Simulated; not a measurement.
# Ta8S16, r2SCAN: a self-consistent calculation at fixed positions

Program: an electronic-structure code (development build), plane waves with its own PAW datasets. The cell is disordered. It was generated, and needn't be a real material.

## Input

Lengths are in Å, energies in eV and positions fractional. Keys for the starting density, mixing and convergence are left out.

```yaml
crystal:
  lattice:
    - [8.299345, -0.044185, -0.929353]
    - [2.056778, 8.397288, 1.851762]
    - [0.18003, 0.634726, 7.697949]
  atoms:
    - { symbol: Ta, position: [0.34419, 0.203161, 0.420904] }
    - { symbol: Ta, position: [0.506885, 0.592449, 0.010962] }
    - { symbol: Ta, position: [0.689164, 0.97208, 0.35151] }
    - { symbol: Ta, position: [0.530358, 0.564818, 0.456693] }
    - { symbol: Ta, position: [0.094371, 0.832811, 0.514534] }
    - { symbol: Ta, position: [0.020516, 0.25194, 0.644905] }
    - { symbol: Ta, position: [0.866056, 0.932886, 0.844062] }
    - { symbol: Ta, position: [0.366276, 0.999811, 0.916586] }
    - { symbol: S, position: [0.197193, 0.52046, 0.121926] }
    - { symbol: S, position: [0.434036, 0.833958, 0.645861] }
    - { symbol: S, position: [0.499614, 0.279451, 0.749405] }
    - { symbol: S, position: [0.167501, 0.801153, 0.140368] }
    - { symbol: S, position: [0.744088, 0.351915, 0.883731] }
    - { symbol: S, position: [0.4736, 0.258435, 0.073542] }
    - { symbol: S, position: [0.788146, 0.632466, 0.814359] }
    - { symbol: S, position: [0.359625, 0.910724, 0.308842] }
    - { symbol: S, position: [0.175326, 0.520499, 0.441687] }
    - { symbol: S, position: [0.754251, 0.731091, 0.159777] }
    - { symbol: S, position: [0.688623, 0.218034, 0.535635] }
    - { symbol: S, position: [0.882162, 0.603033, 0.487327] }
    - { symbol: S, position: [0.75878, 0.296485, 0.22049] }
    - { symbol: S, position: [0.044683, 0.100155, 0.042854] }
    - { symbol: S, position: [0.033746, 0.397178, 0.93967] }
    - { symbol: S, position: [0.281386, 0.513607, 0.756815] }
kpoints:
  mp_grid: { grid: [3, 3, 3], shift: [0.5, 0.0, 0.5] }
magnetization:
  spin_polarized: false
scf:
  occupations: { method: gaussian, width: 0.0554 }
  lower_state_search: "off"
hamiltonian:
  pseudopotentials: { kind: paw }
  xc: r2scan
basis:
  ecutwfc: 500
```

## Result

- Free energy: -94023.5664 eV per cell, -3917.6486 eV per atom (its zero depends on the PAW datasets)
- Energy extrapolated to zero smearing: -94023.5474 eV per cell
- Valence electrons: 200
- k-points at the start of the run: 14
- Spin: not polarised

Electrons near each atom are the smooth valence density's integral over a sphere (radii in Å: Ta 1.40, S 1.32). The spheres may overlap, only waves up to 11 Å⁻¹ are summed, and the values aren't ionic charges.

| Atom | Electrons |
|---|---|
| Ta 1 | 10.60 |
| Ta 2 | 10.61 |
| Ta 3 | 10.59 |
| Ta 4 | 10.58 |
| Ta 5 | 10.56 |
| Ta 6 | 10.61 |
| Ta 7 | 10.56 |
| Ta 8 | 10.59 |
| S 9 | 5.16 |
| S 10 | 5.19 |
| S 11 | 5.26 |
| S 12 | 5.19 |
| S 13 | 5.21 |
| S 14 | 5.22 |
| S 15 | 5.15 |
| S 16 | 5.29 |
| S 17 | 5.23 |
| S 18 | 5.12 |
| S 19 | 5.24 |
| S 20 | 5.18 |
| S 21 | 5.13 |
| S 22 | 5.16 |
| S 23 | 5.13 |
| S 24 | 5.19 |

Long-wave Fourier components of the smooth valence density, as the integral over the cell of the density times exp(-iG·r), in electrons:

| h k l | d, Å | Re | Im |
|---|---|---|---|
| 0 1 0 | 8.209 | 1.89 | 0.38 |
| 1 0 0 | 8.076 | -11.9 | -3.84 |
| 0 0 1 | 7.297 | -6.99 | 4.63 |
| 1 1 0 | 6.603 | 5.87 | 0.39 |
| 0 1 1 | 6.593 | 6.71 | -0.64 |
| 1 0 -1 | 5.896 | -1.25 | -9.87 |
| 1 1 1 | 5.238 | 10.9 | -7.24 |
| 1 -1 0 | 5.170 | 7.54 | -1.49 |
| 1 0 1 | 5.034 | -3.96 | 15.7 |
| 1 -1 -1 | 4.985 | 6.59 | -2.70 |
| 0 1 -1 | 4.755 | -8.18 | 2.14 |
| 1 1 -1 | 4.614 | -5.57 | -11.4 |
| 0 2 1 | 4.192 | 7.45 | 0.20 |
| 0 2 0 | 4.104 | 3.41 | 2.04 |

This state isn't known to be the ground state.
